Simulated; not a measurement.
# Mg4Li4N4, PBE: a self-consistent calculation at fixed positions

Program: an electronic-structure code (development build), plane waves with its own PAW datasets. The cell is a slab in vacuum. It was generated, and needn't be a real material.

## Input

Lengths are in Å, energies in eV and positions fractional. Keys for the starting density, mixing and convergence are left out.

```yaml
crystal:
  lattice:
    - [7.067918, 0.0, 0.0]
    - [0.003231, -6.080565, 0.0]
    - [0.0, 0.0, 13.421886]
  atoms:
    - { symbol: Mg, position: [0.120002, 0.078551, 0.026373] }
    - { symbol: Mg, position: [0.356525, 0.583118, 0.016387] }
    - { symbol: Mg, position: [0.672383, 0.68079, 0.125376] }
    - { symbol: Mg, position: [0.845763, 0.194825, 0.127538] }
    - { symbol: Li, position: [0.090564, 0.756063, 0.119052] }
    - { symbol: Li, position: [0.375861, 0.202031, 0.145784] }
    - { symbol: Li, position: [0.601163, 0.997543, 0.031266] }
    - { symbol: Li, position: [0.892427, 0.521337, 0.033774] }
    - { symbol: "N", position: [0.385721, 0.547466, 0.174641] }
    - { symbol: "N", position: [0.11769, 0.060735, 0.195184] }
    - { symbol: "N", position: [0.84177, 0.508005, 0.191295] }
    - { symbol: "N", position: [0.604987, 0.054155, 0.181683] }
kpoints:
  mp_grid: { grid: [3, 3, 1], shift: [0.5, 0.5, 0.0] }
magnetization:
  spin_polarized: false
scf:
  occupations: { method: methfessel_paxton, width: 0.0131 }
  lower_state_search: "off"
hamiltonian:
  pseudopotentials: { kind: paw }
  xc: pbe
basis:
  ecutwfc: 420
```

## Result

- Free energy: -10036.1988 eV per cell, -836.3499 eV per atom (its zero depends on the PAW datasets)
- Energy extrapolated to zero smearing: -10036.1987 eV per cell
- Valence electrons: 72
- k-points at the start of the run: 5
- Spin: not polarised

Electrons near each atom are the smooth valence density's integral over a sphere (radii in Å: Mg 1.40, Li 1.40, N 1.02). The spheres may overlap, only waves up to 11 Å⁻¹ are summed, and the values aren't ionic charges.

| Atom | Electrons |
|---|---|
| Mg 1 | 8.99 |
| Mg 2 | 8.96 |
| Mg 3 | 9.59 |
| Mg 4 | 9.44 |
| Li 5 | 2.86 |
| Li 6 | 3.28 |
| Li 7 | 2.87 |
| Li 8 | 2.87 |
| N 9 | 4.38 |
| N 10 | 4.40 |
| N 11 | 4.56 |
| N 12 | 4.49 |

Long-wave Fourier components of the smooth valence density, as its integral over the cell times exp(-iG·r), in electrons:

| h k l | d, Å | Re | Im |
|---|---|---|---|
| 0 0 1 | 13.422 | 49.8 | -40.4 |
| 1 0 0 | 7.068 | 0.97 | 2.69 |
| 0 0 2 | 6.711 | 8.04 | -43.6 |
| 1 0 1 | 6.254 | 8.86 | -1.52 |
| 1 0 -1 | 6.254 | -7.16 | -0.93 |
| 0 1 0 | 6.081 | -0.09 | -1.29 |
| 0 1 1 | 5.539 | -2.59 | -0.04 |
| 0 1 -1 | 5.539 | 1.97 | 0.73 |
| 1 0 2 | 4.867 | 10.8 | -10.2 |
| 1 0 -2 | 4.867 | -8.77 | -9.37 |
| 1 1 0 | 4.611 | 9.76 | -12.4 |
| 1 -1 0 | 4.608 | 9.15 | 8.71 |
| 0 1 2 | 4.506 | -1.87 | 2.61 |
| 0 1 -2 | 4.506 | 0.97 | 3.22 |

This state isn't known to be the ground state.
